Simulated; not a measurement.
# Nd2F2O2, a composed functional: a self-consistent calculation at fixed positions

Program: an electronic-structure code (development build), plane waves with its own PAW datasets. The cell is a known structure type with other elements put in, then strained and with its atoms displaced. It was generated, and needn't be a real material.

## Input

Lengths are in Å, energies in eV and positions fractional. Keys for the starting density, mixing and convergence are left out.

```yaml
crystal:
  lattice:
    - [3.912092, 0.036547, -0.027858]
    - [-1.924395, 3.438696, 0.004883]
    - [-1.991694, 1.116727, 6.5121]
  atoms:
    - { symbol: Nd, position: [0.228822, 0.752753, 0.739076] }
    - { symbol: Nd, position: [0.800246, 0.284003, 0.29071] }
    - { symbol: F, position: [0.438252, 0.770942, 0.096143] }
    - { symbol: F, position: [0.682872, 0.475123, 0.85871] }
    - { symbol: O, position: [0.039983, 0.876313, 0.34075] }
    - { symbol: O, position: [0.898323, 0.056207, 0.64007] }
kpoints:
  mp_grid: { grid: [5, 5, 3], shift: [0.0, 0.5, 0.0] }
magnetization:
  spin_polarized: false
scf:
  occupations: { method: fermi_dirac }
  lower_state_search: standard
hamiltonian:
  pseudopotentials: { kind: paw }
  xc: { exchange: r2scan, correlation: pbesol }
basis:
  ecutwfc: 500
```

## Result

- Free energy: -17479.5413 eV per cell, -2913.2569 eV per atom (its zero depends on the PAW datasets)
- Energy extrapolated to zero smearing: -17479.2501 eV per cell
- Valence electrons: 54
- k-points at the start of the run: 38
- Spin: not polarised

Electrons near each atom are the smooth valence density's integral over a sphere (radii in Å: Nd 1.40, F 0.96, O 0.95). The spheres may overlap, only waves up to 11 Å⁻¹ are summed, and the values aren't ionic charges.

| Atom | Electrons |
|---|---|
| Nd 1 | 11.74 |
| Nd 2 | 11.70 |
| F 3 | 6.78 |
| F 4 | 6.82 |
| O 5 | 5.79 |
| O 6 | 5.82 |

Long-wave Fourier components of the smooth valence density, as its integral over the cell times exp(-iG·r), in electrons:

| h k l | d, Å | Re | Im |
|---|---|---|---|
| 0 0 1 | 6.501 | -0.75 | 1.32 |
| 0 1 0 | 3.406 | 1.74 | 6.90 |
| 1 0 0 | 3.371 | 4.26 | 4.53 |
| 1 -1 -1 | 3.333 | -4.44 | -2.45 |
| 0 1 1 | 3.253 | -13.3 | 2.03 |
| 1 0 -1 | 3.252 | -16.8 | 0.07 |
| 0 0 2 | 3.250 | -15.5 | 2.42 |
| 1 -1 0 | 3.182 | -10.3 | -0.99 |
| 0 1 -1 | 2.826 | -2.43 | 6.90 |
| 1 -1 -2 | 2.789 | -7.53 | 2.49 |
| 1 0 1 | 2.787 | -6.94 | -1.44 |
| 1 0 -2 | 2.596 | 0.58 | -4.28 |
| 0 1 2 | 2.580 | 4.98 | -6.90 |
| 1 -1 1 | 2.541 | -0.18 | 2.40 |

This state isn't known to be the ground state.
